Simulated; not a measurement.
# Cu2Si2Pr, PBE: a self-consistent calculation at fixed positions

Program: an electronic-structure code (development build), plane waves with its own PAW datasets. The cell is a known structure type with other elements put in, then strained and with its atoms displaced. It was generated, and needn't be a real material.

## Input

Lengths are in Å, energies in eV and positions fractional. Keys for the starting density, mixing and convergence are left out.

```yaml
crystal:
  lattice:
    - [-0.004008, 4.180732, 0.034348]
    - [4.138543, -0.004008, 0.032489]
    - [2.027861, 2.0467, -5.001752]
  atoms:
    - { symbol: Cu, position: [0.265514, 0.783725, 0.486047] }
    - { symbol: Cu, position: [0.704709, 0.216589, 0.541848] }
    - { symbol: Si, position: [0.339228, 0.360372, 0.274582] }
    - { symbol: Si, position: [0.596291, 0.591973, 0.736682] }
    - { symbol: Pr, position: [0.986422, 0.03743, 0.018794] }
kpoints:
  mp_grid: { grid: [5, 5, 4], shift: [0.0, 0.0, 0.0] }
magnetization:
  spin_polarized: false
scf:
  occupations: { method: fermi_dirac }
  lower_state_search: "off"
hamiltonian:
  pseudopotentials: { kind: paw }
  xc: pbe
basis:
  ecutwfc: 420
```

## Result

- Free energy: -21458.2161 eV per cell, -4291.6432 eV per atom (its zero depends on the PAW datasets)
- Energy extrapolated to zero smearing: -21457.9919 eV per cell
- Valence electrons: 59
- k-points at the start of the run: 51
- Spin: not polarised

Electrons near each atom are the smooth valence density's integral over a sphere (radii in Å: Cu 1.40, Si 1.40, Pr 1.40). The spheres may overlap, only waves up to 11 Å⁻¹ are summed, and the values aren't ionic charges.

| Atom | Electrons |
|---|---|
| Cu 1 | 18.88 |
| Cu 2 | 18.88 |
| Si 3 | 3.51 |
| Si 4 | 3.57 |
| Pr 5 | 10.41 |

Long-wave Fourier components of the smooth valence density, as the integral over the cell of the density times exp(-iG·r), in electrons:

| h k l | d, Å | Re | Im |
|---|---|---|---|
| 0 0 1 | 5.034 | -24.9 | 1.87 |
| 1 0 0 | 3.884 | -1.11 | -0.47 |
| 0 1 0 | 3.849 | 11.2 | -2.22 |
| 1 0 1 | 3.838 | 5.64 | -0.66 |
| 0 1 1 | 3.807 | 3.74 | -2.76 |
| 1 -1 0 | 2.944 | -21.7 | -0.94 |
| 1 1 1 | 2.938 | -21.1 | -0.89 |
| 1 0 -1 | 2.638 | 15.2 | 2.94 |
| 0 1 -1 | 2.627 | -4.78 | -1.21 |
| 1 0 2 | 2.596 | 9.71 | -0.86 |
| 0 1 2 | 2.587 | 1.28 | -1.22 |
| 1 1 0 | 2.563 | 28.9 | 1.64 |
| 1 -1 -1 | 2.542 | 29.5 | 6.56 |
| 1 -1 1 | 2.541 | 30.3 | 1.03 |

This state isn't known to be the ground state. Spin polarisation was switched off, and a magnetic state may lie much lower.
